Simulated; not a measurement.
# PbSc2H6, a composed functional: a self-consistent calculation at fixed positions

Program: an electronic-structure code (development build), plane waves with its own PAW datasets. The cell is a known structure type with other elements put in, at an estimated volume. It was generated, and needn't be a real material.

## Input

Lengths are in Å, energies in eV and positions fractional. Keys for the starting density, mixing and convergence are left out.

```yaml
crystal:
  lattice:
    - [2.489093, 4.311232, 0.0]
    - [-2.489093, 4.311232, 0.0]
    - [0.0, 0.0, 5.050579]
  atoms:
    - { symbol: Pb, position: [0.0, 0.0, 0.0] }
    - { symbol: Sc, position: [0.33333, 0.33334, 0.5] }
    - { symbol: Sc, position: [0.66667, 0.66666, 0.5] }
    - { symbol: H, position: [0.377, 0.623, 0.2965] }
    - { symbol: H, position: [0.0, 0.377, 0.2965] }
    - { symbol: H, position: [0.623, 0.0, 0.2965] }
    - { symbol: H, position: [0.0, 0.623, 0.7035] }
    - { symbol: H, position: [0.623, 0.377, 0.7035] }
    - { symbol: H, position: [0.377, 0.0, 0.7035] }
kpoints:
  mp_grid: { grid: [4, 4, 4], shift: [0.0, 0.0, 0.5] }
magnetization:
  spin_polarized: false
scf:
  occupations: { method: fermi_dirac, width: 0.0172 }
  lower_state_search: "off"
hamiltonian:
  pseudopotentials: { kind: paw }
  xc: { exchange: pbe, correlation: pbe }
basis:
  ecutwfc: 420
```

## Result

- Free energy: -16272.9940 eV per cell, -1808.1104 eV per atom (its zero depends on the PAW datasets)
- Energy extrapolated to zero smearing: -16272.9906 eV per cell
- Valence electrons: 42
- k-points at the start of the run: 10
- Spin: not polarised

Electrons near each atom are the smooth valence density's integral over a sphere (radii in Å: Pb 1.40, Sc 1.40, H 0.66). The spheres may overlap, only waves up to 11 Å⁻¹ are summed, and the values aren't ionic charges.

| Atom | Electrons |
|---|---|
| Pb 1 | 11.84 |
| Sc 2 | 9.98 |
| Sc 3 | 9.98 |
| H 4 | 0.72 |
| H 5 | 0.72 |
| H 6 | 0.72 |
| H 7 | 0.72 |
| H 8 | 0.72 |
| H 9 | 0.72 |

Long-wave Fourier components of the smooth valence density, as its integral over the cell times exp(-iG·r), in electrons:

| h k l | d, Å | Re | Im |
|---|---|---|---|
| 0 0 1 | 5.051 | -8.35 | 0.00 |
| 0 1 0 | 4.311 | 1.10 | 0.00 |
| 1 0 0 | 4.311 | 1.10 | 0.00 |
| 1 1 0 | 4.311 | 1.10 | 0.00 |
| 0 1 1 | 3.279 | 15.1 | 0.00 |
| 0 1 -1 | 3.279 | 15.1 | 0.00 |
| 1 0 1 | 3.279 | 15.1 | 0.00 |
| 1 0 -1 | 3.279 | 15.1 | 0.00 |
| 1 1 1 | 3.279 | 15.1 | 0.00 |
| 1 1 -1 | 3.279 | 15.1 | 0.00 |
| 0 0 2 | 2.525 | 13.8 | 0.00 |
| 1 2 0 | 2.489 | 14.7 | 0.00 |
| 1 -1 0 | 2.489 | 14.7 | 0.00 |
| 2 1 0 | 2.489 | 14.7 | 0.00 |

This state isn't known to be the ground state.
